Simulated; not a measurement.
# AuF5Os, PBE with spin-orbit coupling: a self-consistent calculation at fixed positions

Program: an electronic-structure code (development build), plane waves with its own PAW datasets. The cell is a known structure type with other elements put in, then strained and with its atoms displaced. It was generated, and needn't be a real material.

## Input

Lengths are in Å, energies in eV and positions fractional. Keys for the starting density, mixing and convergence are left out.

```yaml
crystal:
  lattice:
    - [5.4957, -0.080795, 0.011245]
    - [-0.040748, 4.897312, 0.050277]
    - [-0.537692, -1.055621, 3.402991]
  atoms:
    - { symbol: Au, position: [0.988267, 0.01683, 0.047193] }
    - { symbol: F, position: [0.11825, 0.267405, 0.8265] }
    - { symbol: F, position: [0.885628, 0.759688, 0.234218] }
    - { symbol: F, position: [0.496161, 0.531324, 0.491369] }
    - { symbol: F, position: [0.677798, 0.091029, 0.890225] }
    - { symbol: F, position: [0.347847, 0.836118, 0.105825] }
    - { symbol: Os, position: [0.472837, 0.508977, 0.960717], spin: 2, spin_axis: [0.99989, -0.0147, 0.00205] }
kpoints:
  mp_grid: { grid: [4, 4, 5], shift: [0.0, 0.5, 0.0] }
magnetization:
  noncollinear: true
  spin_orbit: true
scf:
  occupations: { method: fermi_dirac }
hamiltonian:
  pseudopotentials: { kind: paw_fr }
  xc: pbe
basis:
  ecutwfc: 420
```

## Result

- Free energy: -28629.6822 eV per cell, -4089.9546 eV per atom (its zero depends on the PAW datasets)
- Energy extrapolated to zero smearing: -28629.6163 eV per cell
- Valence electrons: 70
- k-points at the start of the run: 80
- Spin: spinor wavefunctions
- Total spin moment of the cell: about (0.3, 0.6, 0.1) μB

Electrons near each atom are the smooth valence density's integral over a sphere (radii in Å: Au 1.40, F 0.96, Os 1.40). The spheres may overlap, only waves up to 11 Å⁻¹ are summed, and the values aren't ionic charges. The spin moments are the program's own, under a smooth weight round each atom that overlaps its neighbours', so an atom can show some of a neighbour's spin and they needn't add up to the total.

| Atom | Electrons | Spin moment (x, y, z), μB |
|---|---|---|
| Au 1 | 19.23 | -0.06, 0.08, -0.02 |
| F 2 | 6.82 | 0.03, 0.05, 0.01 |
| F 3 | 6.92 | 0.01, 0.04, 0.00 |
| F 4 | 7.00 | 0.09, 0.09, 0.03 |
| F 5 | 6.82 | -0.02, 0.04, 0.00 |
| F 6 | 6.89 | 0.03, 0.07, 0.01 |
| Os 7 | 15.96 | 0.29, 0.30, 0.10 |

Long-wave Fourier components of the smooth valence density, as its integral over the cell times exp(-iG·r), in electrons:

| h k l | d, Å | Re | Im |
|---|---|---|---|
| 1 0 0 | 5.428 | -0.23 | -0.75 |
| 0 1 0 | 4.689 | 4.96 | 2.32 |
| 1 -1 0 | 3.671 | 26.0 | 10.1 |
| 1 1 0 | 3.437 | 23.6 | 0.98 |
| 0 0 1 | 3.415 | 28.4 | -2.09 |
| 0 1 -1 | 3.240 | -1.50 | 2.90 |
| 1 0 -1 | 3.118 | 4.14 | 3.88 |
| 1 1 -1 | 2.916 | 13.6 | 3.30 |
| 2 0 0 | 2.714 | 19.6 | 5.26 |
| 1 0 1 | 2.707 | 6.89 | -6.34 |
| 1 -1 1 | 2.666 | -1.67 | 4.34 |
| 0 1 1 | 2.445 | 24.0 | -5.87 |
| 2 -1 0 | 2.420 | 9.94 | -2.11 |
| 1 -1 -1 | 2.363 | 13.0 | 7.13 |

This state isn't known to be the ground state.
